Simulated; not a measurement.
# Cu2O4H4, r2SCAN: a self-consistent calculation at fixed positions

Program: an electronic-structure code (development build), plane waves with its own PAW datasets. The cell is a slab in vacuum. It was generated, and needn't be a real material.

## Input

Lengths are in Å, energies in eV and positions fractional. Keys for the starting density, mixing and convergence are left out.

```yaml
crystal:
  lattice:
    - [5.686429, 0.0, 0.0]
    - [0.774147, -5.97653, 0.0]
    - [0.0, 0.0, 14.749129]
  atoms:
    - { symbol: Cu, position: [0.650484, 0.279213, 0.018474], spin: 1.0 }
    - { symbol: Cu, position: [0.390819, 0.806689, 0.041724], spin: 1.0 }
    - { symbol: O, position: [0.937362, 0.362572, 0.084238] }
    - { symbol: O, position: [0.211815, 0.944167, 0.151026] }
    - { symbol: O, position: [0.487262, 0.365977, 0.134857] }
    - { symbol: O, position: [0.677458, 0.845129, 0.117489] }
    - { symbol: H, position: [0.026217, 0.474694, 0.046007] }
    - { symbol: H, position: [0.097859, 0.077781, 0.131271] }
    - { symbol: H, position: [0.294333, 0.386, 0.153125] }
    - { symbol: H, position: [0.867418, 0.825009, 0.099497] }
kpoints:
  mp_grid: { grid: [3, 3, 1], shift: [0.0, 0.5, 0.0] }
magnetization:
  spin_polarized: true
scf:
  occupations: { method: gaussian, width: 0.0111 }
hamiltonian:
  pseudopotentials: { kind: paw }
  xc: r2scan
basis:
  ecutwfc: 500
```

## Result

- Free energy: -15589.1627 eV per cell, -1558.9163 eV per atom (its zero depends on the PAW datasets)
- Energy extrapolated to zero smearing: -15589.1627 eV per cell
- Valence electrons: 66
- k-points at the start of the run: 5
- Spin: collinear
- Total spin moment of the cell: about 2.0 μB

Electrons near each atom are the smooth valence density's integral over a sphere (radii in Å: Cu 1.40, O 0.95, H 0.66). The spheres may overlap, only waves up to 11 Å⁻¹ are summed, and the values aren't ionic charges. The spin moments are the program's own, from other spheres that don't overlap.

| Atom | Electrons | Spin moment, μB |
|---|---|---|
| Cu 1 | 18.17 | 0.35 |
| Cu 2 | 18.13 | 0.37 |
| O 3 | 5.65 | 0.05 |
| O 4 | 5.62 | 0.19 |
| O 5 | 5.53 | 0.21 |
| O 6 | 5.54 | 0.18 |
| H 7 | 0.86 | 0.00 |
| H 8 | 0.95 | 0.00 |
| H 9 | 0.73 | -0.01 |
| H 10 | 0.76 | 0.00 |

Long-wave Fourier components of the smooth valence density, as its integral over the cell times exp(-iG·r), in electrons:

| h k l | d, Å | Re | Im |
|---|---|---|---|
| 0 0 1 | 14.749 | 56.4 | -26.0 |
| 0 0 2 | 7.375 | 34.2 | -38.3 |
| 0 1 0 | 5.976 | 3.63 | -3.06 |
| 1 0 0 | 5.639 | -23.3 | 3.80 |
| 0 1 1 | 5.539 | 3.43 | -6.28 |
| 0 1 -1 | 5.539 | 0.79 | -0.31 |
| 1 0 1 | 5.267 | -23.5 | 11.2 |
| 1 0 -1 | 5.267 | -19.5 | -0.89 |
| 0 0 3 | 4.916 | 13.6 | -34.2 |
| 0 1 2 | 4.643 | 1.46 | -7.34 |
| 0 1 -2 | 4.643 | -3.37 | -0.51 |
| 1 0 2 | 4.480 | -18.6 | 17.1 |
| 1 0 -2 | 4.480 | -15.7 | -2.14 |
| 1 1 0 | 4.393 | 18.4 | -12.6 |

This state isn't known to be the ground state.
